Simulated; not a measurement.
# Pd8As4, a composed functional: a self-consistent calculation at fixed positions

Program: an electronic-structure code (development build), plane waves with its own PAW datasets. The cell matches entry 9012381 of the Crystallography Open Database, at 0.983 times its volume per atom.

## Input

Lengths are in Å, energies in eV and positions fractional. Keys for the starting density, mixing and convergence are left out.

```yaml
crystal:
  lattice:
    - [1.61334695, 8.37448874, 0.0]
    - [1.61334695, -8.37448874, 0.0]
    - [0.0, 0.0, -6.53890263]
  atoms:
    - { symbol: Pd, position: [0.9644, 0.0356, 0.0] }
    - { symbol: Pd, position: [0.0356, 0.9644, 0.5] }
    - { symbol: Pd, position: [0.173, 0.827, 0.893] }
    - { symbol: Pd, position: [0.827, 0.173, 0.393] }
    - { symbol: Pd, position: [0.3276, 0.6724, 0.042] }
    - { symbol: Pd, position: [0.6724, 0.3276, 0.542] }
    - { symbol: Pd, position: [0.5892, 0.4108, 0.1647] }
    - { symbol: Pd, position: [0.4108, 0.5892, 0.6647] }
    - { symbol: As, position: [0.5567, 0.4433, 0.8116] }
    - { symbol: As, position: [0.4433, 0.5567, 0.3116] }
    - { symbol: As, position: [0.2073, 0.7927, 0.2744] }
    - { symbol: As, position: [0.7927, 0.2073, 0.7744] }
kpoints:
  mp_grid: { grid: [6, 6, 3], shift: [0.5, 0.5, 0.5] }
magnetization:
  spin_polarized: false
scf:
  occupations: { method: fermi_dirac, width: 0.012 }
  lower_state_search: "off"
hamiltonian:
  pseudopotentials: { kind: paw }
  xc: { exchange: r2scan, correlation: pbesol }
basis:
  ecutwfc: 500
```

## Result

- Free energy: -75436.7314 eV per cell, -6286.3943 eV per atom (its zero depends on the PAW datasets)
- Energy extrapolated to zero smearing: -75436.7302 eV per cell
- Valence electrons: 204
- k-points at the start of the run: 24
- Spin: not polarised

Electrons near each atom are the smooth valence density's integral over a sphere (radii in Å: Pd 1.40, As 1.40). The spheres may overlap, only waves up to 11 Å⁻¹ are summed, and the values aren't ionic charges.

| Atom | Electrons |
|---|---|
| Pd 1 | 17.48 |
| Pd 2 | 17.48 |
| Pd 3 | 17.52 |
| Pd 4 | 17.52 |
| Pd 5 | 17.60 |
| Pd 6 | 17.60 |
| Pd 7 | 17.54 |
| Pd 8 | 17.54 |
| As 9 | 14.48 |
| As 10 | 14.48 |
| As 11 | 14.37 |
| As 12 | 14.37 |

Long-wave Fourier components of the smooth valence density, as the integral over the cell of the density times exp(-iG·r), in electrons:

| h k l | d, Å | Re | Im |
|---|---|---|---|
| 1 -1 0 | 8.374 | 4.15 | 0.00 |
| 1 -1 1 | 5.154 | 1.13 | -0.42 |
| 1 -1 -1 | 5.154 | -1.13 | -0.42 |
| 2 -2 0 | 4.187 | -5.76 | 0.00 |
| 2 -2 1 | 3.526 | 0.18 | -5.60 |
| 2 -2 -1 | 3.526 | -0.18 | -5.60 |
| 0 0 2 | 3.269 | 4.88 | 11.0 |
| 0 1 0 | 3.168 | -10.8 | 0.00 |
| 1 0 0 | 3.168 | -10.8 | 0.00 |
| 1 -1 2 | 3.046 | 7.56 | -9.97 |
| 1 -1 -2 | 3.046 | 7.56 | 9.97 |
| 0 1 1 | 2.851 | 7.28 | 18.1 |
| 0 1 -1 | 2.851 | -7.28 | 18.1 |
| 1 0 1 | 2.851 | -7.28 | -18.1 |

This state isn't known to be the ground state.
